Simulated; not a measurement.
# InPd2Yb, PBE: a self-consistent calculation at fixed positions

Program: an electronic-structure code (development build), plane waves with its own PAW datasets. The cell is a known structure type with other elements put in, then strained and with its atoms displaced. It was generated, and needn't be a real material.

## Input

Lengths are in Å, energies in eV and positions fractional. Keys for the starting density, mixing and convergence are left out.

```yaml
crystal:
  lattice:
    - [0.012521, 3.40029, 3.414473]
    - [3.420237, 0.019021, 3.407973]
    - [3.406274, 3.379828, 0.032984]
  atoms:
    - { symbol: In, position: [0.125215, 0.912994, 0.014784] }
    - { symbol: Pd, position: [0.309891, 0.212503, 0.235687] }
    - { symbol: Pd, position: [0.751305, 0.850336, 0.693997] }
    - { symbol: Yb, position: [0.517, 0.576458, 0.474951] }
kpoints:
  mp_grid: { grid: [5, 5, 5], shift: [0.5, 0.5, 0.0] }
magnetization:
  spin_polarized: false
scf:
  occupations: { method: fermi_dirac }
  lower_state_search: "off"
hamiltonian:
  pseudopotentials: { kind: paw }
  xc: pbe
basis:
  ecutwfc: 420
```

## Result

- Free energy: -33340.2964 eV per cell, -8335.0741 eV per atom (its zero depends on the PAW datasets)
- Energy extrapolated to zero smearing: -33340.2076 eV per cell
- Valence electrons: 73
- k-points at the start of the run: 63
- Spin: not polarised

Electrons near each atom are the smooth valence density's integral over a sphere (radii in Å: In 1.40, Pd 1.40, Yb 1.40). The spheres may overlap, only waves up to 11 Å⁻¹ are summed, and the values aren't ionic charges.

| Atom | Electrons |
|---|---|
| In 1 | 11.64 |
| Pd 2 | 17.36 |
| Pd 3 | 17.36 |
| Yb 4 | 22.25 |

Long-wave Fourier components of the smooth valence density, as its integral over the cell times exp(-iG·r), in electrons:

| h k l | d, Å | Re | Im |
|---|---|---|---|
| 1 1 1 | 3.944 | -11.6 | 5.37 |
| 1 0 0 | 3.925 | -17.2 | -3.55 |
| 0 1 0 | 3.914 | 2.64 | 11.2 |
| 0 0 1 | 3.893 | -12.9 | -4.58 |
| 0 1 1 | 3.407 | -0.20 | -2.51 |
| 1 1 0 | 3.394 | -0.15 | -2.35 |
| 1 0 1 | 3.380 | -1.38 | -6.24 |
| 1 2 1 | 2.414 | 29.6 | -15.6 |
| 2 1 1 | 2.409 | 32.4 | -19.3 |
| 1 -1 0 | 2.400 | 29.8 | -0.60 |
| 1 1 2 | 2.399 | 37.8 | -5.27 |
| 1 0 -1 | 2.395 | 35.3 | -15.0 |
| 0 1 -1 | 2.381 | 30.3 | -11.1 |
| 1 2 2 | 2.059 | 2.19 | 8.06 |

This state isn't known to be the ground state.
